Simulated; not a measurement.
# Ba3In2Cl2O5, a composed functional: a self-consistent calculation at fixed positions

Program: an electronic-structure code (development build), plane waves with its own PAW datasets. The cell is a slab in vacuum. It was generated, and needn't be a real material.

## Input

Lengths are in Å, energies in eV and positions fractional. Keys for the starting density, mixing and convergence are left out.

```yaml
crystal:
  lattice:
    - [12.742737, 0.0, 0.0]
    - [0.696487, 4.253909, 0.0]
    - [0.0, 0.0, 15.787136]
  atoms:
    - { symbol: Ba, position: [0.037393, 0.445261, 0.168562] }
    - { symbol: Ba, position: [0.380731, 0.317385, 0.137138] }
    - { symbol: Ba, position: [0.715751, 0.616543, 0.228805] }
    - { symbol: In, position: [0.856097, 0.096171, 0.058389] }
    - { symbol: In, position: [0.165279, 0.95853, 0.018847] }
    - { symbol: Cl, position: [0.610354, 0.225807, 0.093019] }
    - { symbol: Cl, position: [0.477146, 0.72133, 0.261871] }
    - { symbol: O, position: [0.832032, 0.613444, 0.066663] }
    - { symbol: O, position: [0.879361, 0.053344, 0.198957] }
    - { symbol: O, position: [0.197913, 0.376306, 0.02047] }
    - { symbol: O, position: [0.21266, 0.871022, 0.148676] }
    - { symbol: O, position: [0.021847, 0.988173, 0.032302] }
kpoints:
  mp_grid: { grid: [2, 4, 1], shift: [0.5, 0.0, 0.0] }
magnetization:
  spin_polarized: false
scf:
  occupations: { method: fermi_dirac }
  lower_state_search: "off"
hamiltonian:
  pseudopotentials: { kind: paw }
  xc: { exchange: { rpbe: 0.52, slater: 0.48 }, correlation: pbesol }
basis:
  ecutwfc: 420
```

## Result

- Free energy: -33517.0743 eV per cell, -2793.0895 eV per atom (its zero depends on the PAW datasets)
- Energy extrapolated to zero smearing: -33517.0723 eV per cell
- Valence electrons: 100
- k-points at the start of the run: 4
- Spin: not polarised

Electrons near each atom are the smooth valence density's integral over a sphere (radii in Å: Ba 1.40, In 1.40, Cl 1.28, O 0.95). The spheres may overlap, only waves up to 11 Å⁻¹ are summed, and the values aren't ionic charges.

| Atom | Electrons |
|---|---|
| Ba 1 | 7.30 |
| Ba 2 | 7.32 |
| Ba 3 | 7.30 |
| In 4 | 11.41 |
| In 5 | 12.10 |
| Cl 6 | 6.18 |
| Cl 7 | 6.20 |
| O 8 | 5.51 |
| O 9 | 5.48 |
| O 10 | 5.57 |
| O 11 | 5.49 |
| O 12 | 5.70 |

Long-wave Fourier components of the smooth valence density, as its integral over the cell times exp(-iG·r), in electrons:

| h k l | d, Å | Re | Im |
|---|---|---|---|
| 0 0 1 | 15.787 | 64.6 | -56.4 |
| 1 0 0 | 12.575 | 18.9 | -0.12 |
| 1 0 1 | 9.836 | 27.9 | -7.89 |
| 1 0 -1 | 9.836 | 15.7 | -2.75 |
| 0 0 2 | 7.894 | 11.3 | -50.5 |
| 1 0 2 | 6.686 | 20.6 | -21.9 |
| 1 0 -2 | 6.686 | 16.9 | 1.64 |
| 2 0 0 | 6.288 | -7.36 | 0.82 |
| 2 0 1 | 5.841 | -3.93 | -2.22 |
| 2 0 -1 | 5.841 | -14.9 | -2.58 |
| 0 0 3 | 5.262 | 1.12 | -19.4 |
| 2 0 2 | 4.918 | -3.74 | -2.57 |
| 2 0 -2 | 4.918 | -14.2 | -12.2 |
| 1 0 3 | 4.854 | 6.44 | -16.4 |

This state isn't known to be the ground state.
